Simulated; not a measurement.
# PbHgSc3, r2SCANh: a self-consistent calculation at fixed positions

Program: an electronic-structure code (development build), plane waves with its own PAW datasets. The cell is a known structure type with other elements put in, at an estimated volume. It was generated, and needn't be a real material.

## Input

Lengths are in Å, energies in eV and positions fractional. Keys for the starting density, mixing and convergence are left out.

```yaml
crystal:
  lattice:
    - [4.954006, 0.0, 0.0]
    - [0.0, 4.954006, 0.0]
    - [0.0, 0.0, 4.954006]
  atoms:
    - { symbol: Pb, position: [0.0, 0.0, 0.0] }
    - { symbol: Hg, position: [0.5, 0.5, 0.5] }
    - { symbol: Sc, position: [0.0, 0.5, 0.5] }
    - { symbol: Sc, position: [0.5, 0.0, 0.5] }
    - { symbol: Sc, position: [0.5, 0.5, 0.0] }
kpoints:
  mp_grid: { grid: [2, 2, 2], shift: [0, 0, 0] }
magnetization:
  spin_polarized: false
scf:
  occupations: { method: fermi_dirac, width: 0.0766 }
hamiltonian:
  pseudopotentials: { kind: paw }
  xc: r2scanh
basis:
  ecutwfc: 500
```

## Result

The hybrid ran on the mesh above. Its free energy and density were then corrected to a 4×4×4 mesh, by adding the change that an r2SCAN run showed between the two meshes.

- Free energy: -32166.5813 eV per cell, -6433.3163 eV per atom (its zero depends on the PAW datasets)
- Valence electrons: 67
- k-points at the start of the run: 4
- Spin: not polarised

Electrons near each atom are the smooth valence density's integral over a sphere (radii in Å: Pb 1.40, Hg 1.40, Sc 1.40). The spheres may overlap, only waves up to 11 Å⁻¹ are summed, and the values aren't ionic charges.

| Atom | Electrons |
|---|---|
| Pb 1 | 12.05 |
| Hg 2 | 19.46 |
| Sc 3 | 9.60 |
| Sc 4 | 9.60 |
| Sc 5 | 9.60 |

Long-wave Fourier components of the smooth valence density, as its integral over the cell times exp(-iG·r), in electrons:

| h k l | d, Å | Re | Im |
|---|---|---|---|
| 0 0 1 | 4.954 | -14.4 | 0.00 |
| 0 1 0 | 4.954 | -14.4 | 0.00 |
| 1 0 0 | 4.954 | -14.4 | 0.00 |
| 0 1 1 | 3.503 | 15.8 | 0.00 |
| 0 1 -1 | 3.503 | 15.8 | 0.00 |
| 1 0 1 | 3.503 | 15.8 | 0.00 |
| 1 0 -1 | 3.503 | 15.8 | 0.00 |
| 1 1 0 | 3.503 | 15.8 | 0.00 |
| 1 -1 0 | 3.503 | 15.8 | 0.00 |
| 1 1 1 | 2.860 | 13.2 | 0.00 |
| 1 1 -1 | 2.860 | 13.2 | 0.00 |
| 1 -1 1 | 2.860 | 13.2 | 0.00 |
| 1 -1 -1 | 2.860 | 13.2 | 0.00 |
| 0 0 2 | 2.477 | 31.7 | 0.00 |

This state isn't known to be the ground state.
